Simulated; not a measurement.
# SmPd3B, r2SCAN: a self-consistent calculation at fixed positions

Program: an electronic-structure code (development build), plane waves with its own PAW datasets. The cell is a known structure type with other elements put in, at an estimated volume. It was generated, and needn't be a real material.

## Input

Lengths are in Å, energies in eV and positions fractional. Keys for the starting density, mixing and convergence are left out.

```yaml
crystal:
  lattice:
    - [4.103771, 0.0, 0.0]
    - [0.0, 4.103771, 0.0]
    - [0.0, 0.0, 4.103771]
  atoms:
    - { symbol: Sm, position: [0.0, 0.0, 0.0] }
    - { symbol: Pd, position: [0.0, 0.5, 0.5] }
    - { symbol: Pd, position: [0.5, 0.0, 0.5] }
    - { symbol: Pd, position: [0.5, 0.5, 0.0] }
    - { symbol: B, position: [0.5, 0.5, 0.5] }
kpoints:
  mp_grid: { grid: [5, 5, 5], shift: [0.0, 0.0, 0.0] }
magnetization:
  spin_polarized: false
scf:
  occupations: { method: fermi_dirac }
  lower_state_search: standard
hamiltonian:
  pseudopotentials: { kind: paw }
  xc: r2scan
basis:
  ecutwfc: 500
```

## Result

- Free energy: -29368.8118 eV per cell, -5873.7624 eV per atom (its zero depends on the PAW datasets)
- Energy extrapolated to zero smearing: -29368.7043 eV per cell
- Valence electrons: 73
- k-points at the start of the run: 63 (the crystal's symmetry wasn't imposed)
- Spin: not polarised

Electrons near each atom are the smooth valence density's integral over a sphere (radii in Å: Sm 1.40, Pd 1.40, B 1.15). The spheres may overlap, only waves up to 11 Å⁻¹ are summed, and the values aren't ionic charges.

| Atom | Electrons |
|---|---|
| Sm 1 | 13.94 |
| Pd 2 | 17.81 |
| Pd 3 | 17.81 |
| Pd 4 | 17.81 |
| B 5 | 3.55 |

Long-wave Fourier components of the smooth valence density, as its integral over the cell times exp(-iG·r), in electrons:

| h k l | d, Å | Re | Im |
|---|---|---|---|
| 0 0 1 | 4.104 | -4.96 | 0.00 |
| 0 1 0 | 4.104 | -4.96 | 0.00 |
| 1 0 0 | 4.104 | -4.96 | 0.00 |
| 0 1 1 | 2.902 | -1.67 | 0.00 |
| 0 1 -1 | 2.902 | -1.67 | 0.00 |
| 1 0 1 | 2.902 | -1.67 | 0.00 |
| 1 0 -1 | 2.902 | -1.67 | 0.00 |
| 1 1 0 | 2.902 | -1.67 | 0.00 |
| 1 -1 0 | 2.902 | -1.67 | 0.00 |
| 1 1 1 | 2.369 | 33.6 | 0.00 |
| 1 1 -1 | 2.369 | 33.6 | 0.00 |
| 1 -1 1 | 2.369 | 33.6 | 0.00 |
| 1 -1 -1 | 2.369 | 33.6 | 0.00 |
| 0 0 2 | 2.052 | 28.9 | 0.00 |

This state isn't known to be the ground state.
